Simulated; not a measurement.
# SnLuAu, PBE: a self-consistent calculation at fixed positions

Program: an electronic-structure code (development build), plane waves with its own PAW datasets. The cell matches entry 1510228 of the Crystallography Open Database, at 1.049 times its volume per atom.

## Input

Lengths are in Å, energies in eV and positions fractional. Keys for the starting density, mixing and convergence are left out.

```yaml
crystal:
  lattice:
    - [0.0, 3.334988, 3.334988]
    - [3.334988, 0.0, 3.334988]
    - [3.334988, 3.334988, 0.0]
  atoms:
    - { symbol: Sn, position: [0.0, 0.0, 0.0] }
    - { symbol: Lu, position: [0.5, 0.5, 0.5] }
    - { symbol: Au, position: [0.25, 0.25, 0.25] }
kpoints:
  mp_grid: { grid: [5, 5, 5], shift: [0.0, 0.0, 0.0] }
magnetization:
  spin_polarized: false
scf:
  occupations: { method: fermi_dirac }
  lower_state_search: "off"
hamiltonian:
  pseudopotentials: { kind: paw }
  xc: pbe
basis:
  ecutwfc: 420
```

## Result

- Free energy: -33908.2920 eV per cell, -11302.7640 eV per atom (its zero depends on the PAW datasets)
- Energy extrapolated to zero smearing: -33908.2852 eV per cell
- Valence electrons: 58
- k-points at the start of the run: 10
- Spin: not polarised

Electrons near each atom are the smooth valence density's integral over a sphere (radii in Å: Sn 1.40, Lu 1.40, Au 1.40). The spheres may overlap, only waves up to 11 Å⁻¹ are summed, and the values aren't ionic charges.

| Atom | Electrons |
|---|---|
| Sn 1 | 12.30 |
| Lu 2 | 22.86 |
| Au 3 | 18.02 |

Long-wave Fourier components of the smooth valence density, as its integral over the cell times exp(-iG·r), in electrons:

| h k l | d, Å | Re | Im |
|---|---|---|---|
| 0 0 1 | 3.851 | -9.58 | -14.0 |
| 0 1 0 | 3.851 | -9.58 | -14.0 |
| 1 0 0 | 3.851 | -9.58 | -14.0 |
| 1 1 1 | 3.851 | -9.58 | 14.0 |
| 0 1 1 | 3.335 | 14.3 | 0.00 |
| 1 0 1 | 3.335 | 14.3 | 0.00 |
| 1 1 0 | 3.335 | 14.3 | 0.00 |
| 0 1 -1 | 2.358 | 29.9 | 0.00 |
| 1 0 -1 | 2.358 | 29.9 | 0.00 |
| 1 1 2 | 2.358 | 29.9 | 0.00 |
| 1 2 1 | 2.358 | 29.9 | 0.00 |
| 1 -1 0 | 2.358 | 29.9 | 0.00 |
| 2 1 1 | 2.358 | 29.9 | 0.00 |
| 0 1 2 | 2.011 | -7.41 | 6.95 |

This state isn't known to be the ground state.
